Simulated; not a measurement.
# H2IrZr2, r2SCAN: a self-consistent calculation at fixed positions

Program: an electronic-structure code (development build), plane waves with its own PAW datasets. The cell is a crystal's, with a point defect. It was generated, and needn't be a real material.

## Input

Lengths are in Å, energies in eV and positions fractional. Keys for the starting density, mixing and convergence are left out.

```yaml
crystal:
  lattice:
    - [3.458783, -0.052433, 0.074791]
    - [1.809691, -5.222449, 0.066259]
    - [-0.090251, 0.022743, -4.221973]
  atoms:
    - { symbol: H, position: [0.253865, 0.551566, 0.782088] }
    - { symbol: H, position: [0.829173, 0.379716, 0.256391] }
    - { symbol: Ir, position: [0.614036, 0.840621, 0.690534] }
    - { symbol: Zr, position: [0.801936, 0.271724, 0.720709] }
    - { symbol: Zr, position: [0.129823, 0.655626, 0.286594] }
kpoints:
  mp_grid: { grid: [6, 4, 4], shift: [0.5, 0.5, 0.0] }
magnetization:
  spin_polarized: false
scf:
  occupations: { method: gaussian, width: 0.0291 }
  lower_state_search: "off"
hamiltonian:
  pseudopotentials: { kind: paw }
  xc: r2scan
basis:
  ecutwfc: 500
```

## Result

- Free energy: -20371.8386 eV per cell, -4074.3677 eV per atom (its zero depends on the PAW datasets)
- Energy extrapolated to zero smearing: -20371.8372 eV per cell
- Valence electrons: 43
- k-points at the start of the run: 48
- Spin: not polarised

Electrons near each atom are the smooth valence density's integral over a sphere (radii in Å: H 0.66, Ir 1.40, Zr 1.40). The spheres may overlap, only waves up to 11 Å⁻¹ are summed, and the values aren't ionic charges.

| Atom | Electrons |
|---|---|
| H 1 | 0.68 |
| H 2 | 0.69 |
| Ir 3 | 16.14 |
| Zr 4 | 9.97 |
| Zr 5 | 10.13 |

Long-wave Fourier components of the smooth valence density, as its integral over the cell times exp(-iG·r), in electrons:

| h k l | d, Å | Re | Im |
|---|---|---|---|
| 0 1 0 | 5.194 | -0.15 | 10.1 |
| 0 0 1 | 4.219 | -8.05 | 12.1 |
| 1 1 0 | 3.309 | -2.96 | 0.43 |
| 0 1 -1 | 3.291 | -3.60 | -11.3 |
| 0 1 1 | 3.259 | 1.02 | 4.56 |
| 1 0 0 | 3.249 | -1.44 | 8.40 |
| 1 1 -1 | 2.661 | -6.02 | 4.67 |
| 1 0 -1 | 2.622 | 13.5 | 5.81 |
| 0 2 0 | 2.597 | -9.52 | 4.67 |
| 1 1 1 | 2.550 | 9.51 | -3.81 |
| 1 0 1 | 2.529 | -10.4 | -9.81 |
| 1 2 0 | 2.484 | -10.0 | -13.2 |
| 1 -1 0 | 2.410 | -8.04 | 7.96 |
| 0 2 -1 | 2.221 | 11.6 | 2.67 |

This state isn't known to be the ground state.
